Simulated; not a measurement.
# V4Pt4O4, PBE: a self-consistent calculation at fixed positions

Program: an electronic-structure code (development build), plane waves with its own PAW datasets. The cell is a known structure type with other elements put in, then strained and with its atoms displaced. It was generated, and needn't be a real material.

## Input

Lengths are in Å, energies in eV and positions fractional. Keys for the starting density, mixing and convergence are left out.

```yaml
crystal:
  lattice:
    - [5.925073, -0.003944, -0.004249]
    - [-0.002348, 3.530504, -0.001097]
    - [-0.004875, -0.002114, 6.791369]
  atoms:
    - { symbol: V, position: [0.990523, 0.313261, 0.185538] }
    - { symbol: V, position: [0.453973, 0.751193, 0.64733] }
    - { symbol: V, position: [0.528029, 0.237985, 0.317238] }
    - { symbol: V, position: [0.998373, 0.782462, 0.824837] }
    - { symbol: Pt, position: [0.162494, 0.247427, 0.580057] }
    - { symbol: Pt, position: [0.359947, 0.762397, 0.070501] }
    - { symbol: Pt, position: [0.679792, 0.259502, 0.969801] }
    - { symbol: Pt, position: [0.870553, 0.827451, 0.423581] }
    - { symbol: O, position: [0.801745, 0.218972, 0.65306] }
    - { symbol: O, position: [0.766919, 0.761349, 0.155316] }
    - { symbol: O, position: [0.293141, 0.256567, 0.889434] }
    - { symbol: O, position: [0.243379, 0.689422, 0.345165] }
kpoints:
  mp_grid: { grid: [3, 5, 3], shift: [0.5, 0.5, 0.5] }
magnetization:
  spin_polarized: false
scf:
  occupations: { method: fermi_dirac }
  lower_state_search: "off"
hamiltonian:
  pseudopotentials: { kind: paw }
  xc: pbe
basis:
  ecutwfc: 420
```

## Result

- Free energy: -63998.4986 eV per cell, -5333.2082 eV per atom (its zero depends on the PAW datasets)
- Energy extrapolated to zero smearing: -63998.2634 eV per cell
- Valence electrons: 148
- k-points at the start of the run: 23
- Spin: not polarised

Electrons near each atom are the smooth valence density's integral over a sphere (radii in Å: V 1.40, Pt 1.40, O 0.95). The spheres may overlap, only waves up to 11 Å⁻¹ are summed, and the values aren't ionic charges.

| Atom | Electrons |
|---|---|
| V 1 | 12.58 |
| V 2 | 12.06 |
| V 3 | 12.27 |
| V 4 | 12.15 |
| Pt 5 | 17.37 |
| Pt 6 | 17.36 |
| Pt 7 | 17.32 |
| Pt 8 | 17.54 |
| O 9 | 5.58 |
| O 10 | 5.73 |
| O 11 | 5.57 |
| O 12 | 5.64 |

Long-wave Fourier components of the smooth valence density, as its integral over the cell times exp(-iG·r), in electrons:

| h k l | d, Å | Re | Im |
|---|---|---|---|
| 0 0 1 | 6.791 | 1.13 | -6.28 |
| 1 0 0 | 5.925 | 3.97 | -0.46 |
| 1 0 -1 | 4.468 | -19.2 | 1.93 |
| 1 0 1 | 4.462 | -4.85 | 7.45 |
| 0 1 0 | 3.530 | 4.58 | -1.31 |
| 0 0 2 | 3.396 | 7.95 | -6.13 |
| 0 1 -1 | 3.133 | -6.08 | -4.51 |
| 0 1 1 | 3.132 | -4.07 | 1.31 |
| 1 -1 0 | 3.035 | -4.50 | 5.27 |
| 1 1 0 | 3.031 | 7.24 | 4.82 |
| 2 0 0 | 2.962 | 0.99 | 11.6 |
| 1 0 -2 | 2.948 | 5.92 | -3.95 |
| 1 0 2 | 2.944 | -16.5 | 5.02 |
| 1 -1 -1 | 2.771 | -21.0 | -12.0 |

This state isn't known to be the ground state.
